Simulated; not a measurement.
# Bi4Se3, a composed functional: a self-consistent calculation at fixed positions

Program: an electronic-structure code (development build), plane waves with its own PAW datasets. The cell is a known structure type with other elements put in, then strained and with its atoms displaced. It was generated, and needn't be a real material.

## Input

Lengths are in Å, energies in eV and positions fractional. Keys for the starting density, mixing and convergence are left out.

```yaml
crystal:
  lattice:
    - [2.224178, 3.772411, -0.019546]
    - [-2.199541, 3.758187, 0.019834]
    - [-0.132175, -2.509676, 13.56535]
  atoms:
    - { symbol: Bi, position: [0.137001, 0.153898, 0.428034] }
    - { symbol: Bi, position: [0.860253, 0.863494, 0.572379] }
    - { symbol: Bi, position: [0.306002, 0.274129, 0.865004] }
    - { symbol: Bi, position: [0.712417, 0.708934, 0.140114] }
    - { symbol: Se, position: [0.001877, 0.997462, 0.999617] }
    - { symbol: Se, position: [0.433108, 0.410854, 0.277494] }
    - { symbol: Se, position: [0.590404, 0.567608, 0.721493] }
kpoints:
  mp_grid: { grid: [5, 5, 2], shift: [0.5, 0.0, 0.0] }
magnetization:
  spin_polarized: false
scf:
  occupations: { method: gaussian, width: 0.2983 }
  lower_state_search: "off"
hamiltonian:
  pseudopotentials: { kind: paw }
  xc: { exchange: slater, correlation: lyp }
basis:
  ecutwfc: 420
```

## Result

- Free energy: -63922.3841 eV per cell, -9131.7692 eV per atom (its zero depends on the PAW datasets)
- Energy extrapolated to zero smearing: -63922.3346 eV per cell
- Valence electrons: 108
- k-points at the start of the run: 26
- Spin: not polarised

Electrons near each atom are the smooth valence density's integral over a sphere (radii in Å: Bi 1.40, Se 1.40). The spheres may overlap, only waves up to 11 Å⁻¹ are summed, and the values aren't ionic charges.

| Atom | Electrons |
|---|---|
| Bi 1 | 12.74 |
| Bi 2 | 12.74 |
| Bi 3 | 12.61 |
| Bi 4 | 12.61 |
| Se 5 | 14.82 |
| Se 6 | 14.74 |
| Se 7 | 14.73 |

Long-wave Fourier components of the smooth valence density, as its integral over the cell times exp(-iG·r), in electrons:

| h k l | d, Å | Re | Im |
|---|---|---|---|
| 0 0 1 | 13.564 | 2.90 | -0.24 |
| 0 0 2 | 6.782 | -0.99 | -0.02 |
| 0 0 3 | 4.521 | 3.53 | 1.11 |
| 1 0 0 | 3.803 | -2.34 | 1.89 |
| 0 1 0 | 3.792 | -1.39 | -2.12 |
| 1 0 -1 | 3.769 | 5.20 | -0.65 |
| 1 1 -1 | 3.749 | -2.31 | -0.34 |
| 0 1 -1 | 3.728 | 6.81 | 0.20 |
| 1 1 0 | 3.703 | 5.02 | 0.22 |
| 0 1 1 | 3.581 | -0.78 | 1.03 |
| 1 0 1 | 3.562 | -2.51 | -0.43 |
| 1 1 -2 | 3.531 | 1.06 | 1.08 |
| 1 0 -2 | 3.482 | 7.62 | -1.09 |
| 0 1 -2 | 3.425 | 6.39 | -0.11 |

This state isn't known to be the ground state.
